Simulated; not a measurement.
# Mn2Pt2Sb2, r2SCAN: a self-consistent calculation at fixed positions

Program: an electronic-structure code (development build), plane waves with its own PAW datasets. The cell is strained, with displaced atoms. It was generated, and needn't be a real material.

## Input

Lengths are in Å, energies in eV and positions fractional. Keys for the starting density, mixing and convergence are left out.

```yaml
crystal:
  lattice:
    - [-2.944292, 0.118203, 3.025676]
    - [2.956929, -0.040561, 3.038313]
    - [-0.158764, 6.253941, 0.077641]
  atoms:
    - { symbol: Mn, position: [0.969211, 0.487777, 0.230308] }
    - { symbol: Mn, position: [0.501324, 0.021709, 0.75082] }
    - { symbol: Pt, position: [0.994549, 0.003766, 0.509372] }
    - { symbol: Pt, position: [0.495264, 0.506504, 0.016336] }
    - { symbol: Sb, position: [0.015954, 3.0e-06, 0.01384] }
    - { symbol: Sb, position: [0.506313, 0.482956, 0.498384] }
kpoints:
  mp_grid: { grid: [4, 4, 3], shift: [0.5, 0.5, 0.5] }
magnetization:
  spin_polarized: false
scf:
  occupations: { method: fermi_dirac, width: 0.0118 }
  lower_state_search: "off"
hamiltonian:
  pseudopotentials: { kind: paw }
  xc: r2scan
basis:
  ecutwfc: 500
```

## Result

- Free energy: -45877.5851 eV per cell, -7646.2642 eV per atom (its zero depends on the PAW datasets)
- Energy extrapolated to zero smearing: -45877.5824 eV per cell
- Valence electrons: 96
- k-points at the start of the run: 24
- Spin: not polarised

Electrons near each atom are the smooth valence density's integral over a sphere (radii in Å: Mn 1.40, Pt 1.40, Sb 1.40). The spheres may overlap, only waves up to 11 Å⁻¹ are summed, and the values aren't ionic charges.

| Atom | Electrons |
|---|---|
| Mn 1 | 14.94 |
| Mn 2 | 14.74 |
| Pt 3 | 16.97 |
| Pt 4 | 17.03 |
| Sb 5 | 13.27 |
| Sb 6 | 13.20 |

Long-wave Fourier components of the smooth valence density, as its integral over the cell times exp(-iG·r), in electrons:

| h k l | d, Å | Re | Im |
|---|---|---|---|
| 0 0 1 | 6.246 | 1.66 | -1.84 |
| 0 1 0 | 4.237 | 0.00 | -3.60 |
| 1 0 0 | 4.215 | -0.23 | 1.88 |
| 1 0 1 | 3.587 | -1.51 | -23.4 |
| 0 1 -1 | 3.539 | -6.91 | -22.1 |
| 0 1 1 | 3.475 | -5.34 | 25.3 |
| 1 0 -1 | 3.408 | -5.29 | 19.0 |
| 0 0 2 | 3.123 | 19.3 | -7.59 |
| 1 1 0 | 3.031 | 19.2 | -1.62 |
| 1 -1 0 | 2.948 | 18.2 | -3.31 |
| 1 1 1 | 2.755 | -5.48 | -3.48 |
| 1 -1 1 | 2.721 | -1.18 | -0.91 |
| 1 1 -1 | 2.700 | 2.78 | -0.35 |
| 1 -1 -1 | 2.613 | -1.35 | 1.56 |

This state isn't known to be the ground state.
